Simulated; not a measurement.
# Sr4B24, a composed functional: a self-consistent calculation at fixed positions

Program: an electronic-structure code (development build), plane waves with its own PAW datasets. The cell is strained, with displaced atoms. It was generated, and needn't be a real material.

## Input

Lengths are in Å, energies in eV and positions fractional. Keys for the starting density, mixing and convergence are left out.

```yaml
crystal:
  lattice:
    - [8.316924, 0.041335, -0.064579]
    - [0.041335, 8.04153, -0.047478]
    - [-0.03229, -0.023739, 4.102663]
  atoms:
    - { symbol: Sr, position: [0.986875, 0.997739, 0.010713] }
    - { symbol: Sr, position: [0.016703, 0.488713, 0.965637] }
    - { symbol: Sr, position: [0.484643, 0.018277, 0.01955] }
    - { symbol: Sr, position: [0.527875, 0.50526, 0.00145] }
    - { symbol: B, position: [0.236804, 0.25095, 0.221933] }
    - { symbol: B, position: [0.250518, 0.763236, 0.246565] }
    - { symbol: B, position: [0.740294, 0.246549, 0.200339] }
    - { symbol: B, position: [0.758861, 0.742923, 0.237614] }
    - { symbol: B, position: [0.250459, 0.264851, 0.729063] }
    - { symbol: B, position: [0.232866, 0.764475, 0.783795] }
    - { symbol: B, position: [0.752544, 0.229465, 0.812564] }
    - { symbol: B, position: [0.755736, 0.759653, 0.777009] }
    - { symbol: B, position: [0.12479, 0.251598, 0.434929] }
    - { symbol: B, position: [0.121708, 0.746415, 0.469594] }
    - { symbol: B, position: [0.597791, 0.247233, 0.559599] }
    - { symbol: B, position: [0.593201, 0.745141, 0.487843] }
    - { symbol: B, position: [0.395284, 0.25912, 0.499515] }
    - { symbol: B, position: [0.390638, 0.76009, 0.5081] }
    - { symbol: B, position: [0.913534, 0.228881, 0.462766] }
    - { symbol: B, position: [0.891504, 0.739009, 0.471049] }
    - { symbol: B, position: [0.264453, 0.089646, 0.417358] }
    - { symbol: B, position: [0.249931, 0.630117, 0.491075] }
    - { symbol: B, position: [0.75215, 0.108089, 0.514961] }
    - { symbol: B, position: [0.754816, 0.61959, 0.503287] }
    - { symbol: B, position: [0.264257, 0.398695, 0.505051] }
    - { symbol: B, position: [0.23839, 0.906621, 0.464382] }
    - { symbol: B, position: [0.754813, 0.419908, 0.521591] }
    - { symbol: B, position: [0.776969, 0.894609, 0.476079] }
kpoints:
  mp_grid: { grid: [2, 3, 5], shift: [0.0, 0.0, 0.0] }
magnetization:
  spin_polarized: false
scf:
  occupations: { method: gaussian, width: 0.0594 }
  lower_state_search: "off"
hamiltonian:
  pseudopotentials: { kind: paw }
  xc:
    exchange: { pbe: { weight: 1.0, kappa: 0.96, mu: 0.1715 } }
    correlation: pbesol
basis:
  ecutwfc: 420
```

## Result

- Free energy: -17808.7472 eV per cell, -636.0267 eV per atom (its zero depends on the PAW datasets)
- Energy extrapolated to zero smearing: -17808.7449 eV per cell
- Valence electrons: 112
- k-points at the start of the run: 16
- Spin: not polarised

Electrons near each atom are the smooth valence density's integral over a sphere (radii in Å: Sr 1.40, B 1.15). The spheres may overlap, only waves up to 11 Å⁻¹ are summed, and the values aren't ionic charges.

| Atom | Electrons |
|---|---|
| Sr 1 | 8.16 |
| Sr 2 | 8.10 |
| Sr 3 | 8.14 |
| Sr 4 | 8.12 |
| B 5 | 4.28 |
| B 6 | 4.57 |
| B 7 | 3.49 |
| B 8 | 4.25 |
| B 9 | 4.03 |
| B 10 | 3.69 |
| B 11 | 3.73 |
| B 12 | 3.67 |
| B 13 | 4.32 |
| B 14 | 4.42 |
| B 15 | 3.49 |
| B 16 | 3.47 |
| B 17 | 3.96 |
| B 18 | 3.91 |
| B 19 | 3.24 |
| B 20 | 4.19 |
| B 21 | 3.88 |
| B 22 | 4.40 |
| B 23 | 3.87 |
| B 24 | 4.46 |
| B 25 | 4.08 |
| B 26 | 4.24 |
| B 27 | 3.18 |
| B 28 | 3.87 |

Long-wave Fourier components of the smooth valence density, as its integral over the cell times exp(-iG·r), in electrons:

| h k l | d, Å | Re | Im |
|---|---|---|---|
| 1 0 0 | 8.316 | 0.71 | -0.55 |
| 0 1 0 | 8.041 | 1.11 | -0.19 |
| 1 1 0 | 5.809 | -0.05 | 0.16 |
| 1 -1 0 | 5.752 | 1.05 | -1.98 |
| 2 0 0 | 4.158 | -4.43 | -0.50 |
| 0 0 1 | 4.102 | -4.48 | -2.80 |
| 0 2 0 | 4.020 | -3.23 | -1.17 |
| 2 1 0 | 3.708 | -0.80 | 3.68 |
| 1 0 -1 | 3.702 | 2.18 | 2.32 |
| 2 -1 0 | 3.678 | 0.19 | 7.45 |
| 0 1 -1 | 3.671 | -0.33 | 1.06 |
| 1 0 1 | 3.656 | -1.95 | 1.96 |
| 0 1 1 | 3.637 | 0.75 | -5.87 |
| 1 2 0 | 3.634 | 2.65 | 3.48 |

This state isn't known to be the ground state.
